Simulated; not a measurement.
# Pb2Pd2Ba2, HSE06: a self-consistent calculation at fixed positions

Program: an electronic-structure code (development build), plane waves with its own PAW datasets. The cell is a known structure type with other elements put in, at an estimated volume. It was generated, and needn't be a real material.

## Input

Lengths are in Å, energies in eV and positions fractional. Keys for the starting density, mixing and convergence are left out.

```yaml
crystal:
  lattice:
    - [2.368323, 4.102056, 0.0]
    - [-2.368323, 4.102056, 0.0]
    - [0.0, 0.0, 8.958525]
  atoms:
    - { symbol: Pb, position: [0.3333, 0.3334, 0.75] }
    - { symbol: Pb, position: [0.6666, 0.6667, 0.25] }
    - { symbol: Pd, position: [0.0, 0.0, 0.0] }
    - { symbol: Pd, position: [0.0, 0.0, 0.5] }
    - { symbol: Ba, position: [0.3333, 0.3334, 0.25] }
    - { symbol: Ba, position: [0.6666, 0.6667, 0.75] }
kpoints:
  mp_grid: { grid: [3, 3, 1], shift: [0, 0, 0] }
magnetization:
  spin_polarized: false
scf:
  occupations: { method: fermi_dirac, width: 0.0603 }
hamiltonian:
  pseudopotentials: { kind: paw }
  xc: hse06
basis:
  ecutwfc: 420
```

## Result

The hybrid ran on the mesh above. Its free energy and density were then corrected to a 5×5×2 mesh, by adding the change that a PBE run showed between the two meshes.

- Free energy: -49673.6168 eV per cell, -8278.9361 eV per atom (its zero depends on the PAW datasets)
- Valence electrons: 84
- k-points at the start of the run: 4
- Spin: not polarised

Electrons near each atom are the smooth valence density's integral over a sphere (radii in Å: Pb 1.40, Pd 1.40, Ba 1.40). The spheres may overlap, only waves up to 11 Å⁻¹ are summed, and the values aren't ionic charges.

| Atom | Electrons |
|---|---|
| Pb 1 | 12.25 |
| Pb 2 | 12.25 |
| Pd 3 | 17.09 |
| Pd 4 | 17.09 |
| Ba 5 | 7.64 |
| Ba 6 | 7.64 |

Long-wave Fourier components of the smooth valence density, as its integral over the cell times exp(-iG·r), in electrons:

| h k l | d, Å | Re | Im |
|---|---|---|---|
| 0 0 2 | 4.479 | -2.70 | 0.00 |
| 1 1 0 | 4.102 | 13.5 | 0.00 |
| 0 1 0 | 4.102 | 13.5 | 0.00 |
| 1 0 0 | 4.102 | 13.5 | 0.00 |
| 1 1 1 | 3.730 | -7.52 | 0.00 |
| 1 1 -1 | 3.730 | 7.52 | 0.00 |
| 0 1 1 | 3.730 | 7.52 | 0.00 |
| 0 1 -1 | 3.730 | -7.52 | 0.00 |
| 1 0 1 | 3.730 | 7.52 | 0.00 |
| 1 0 -1 | 3.730 | -7.52 | 0.00 |
| 1 1 2 | 3.025 | 34.5 | 0.00 |
| 1 1 -2 | 3.025 | 34.5 | 0.00 |
| 0 1 2 | 3.025 | 34.5 | 0.00 |
| 0 1 -2 | 3.025 | 34.5 | 0.00 |

This state isn't known to be the ground state.
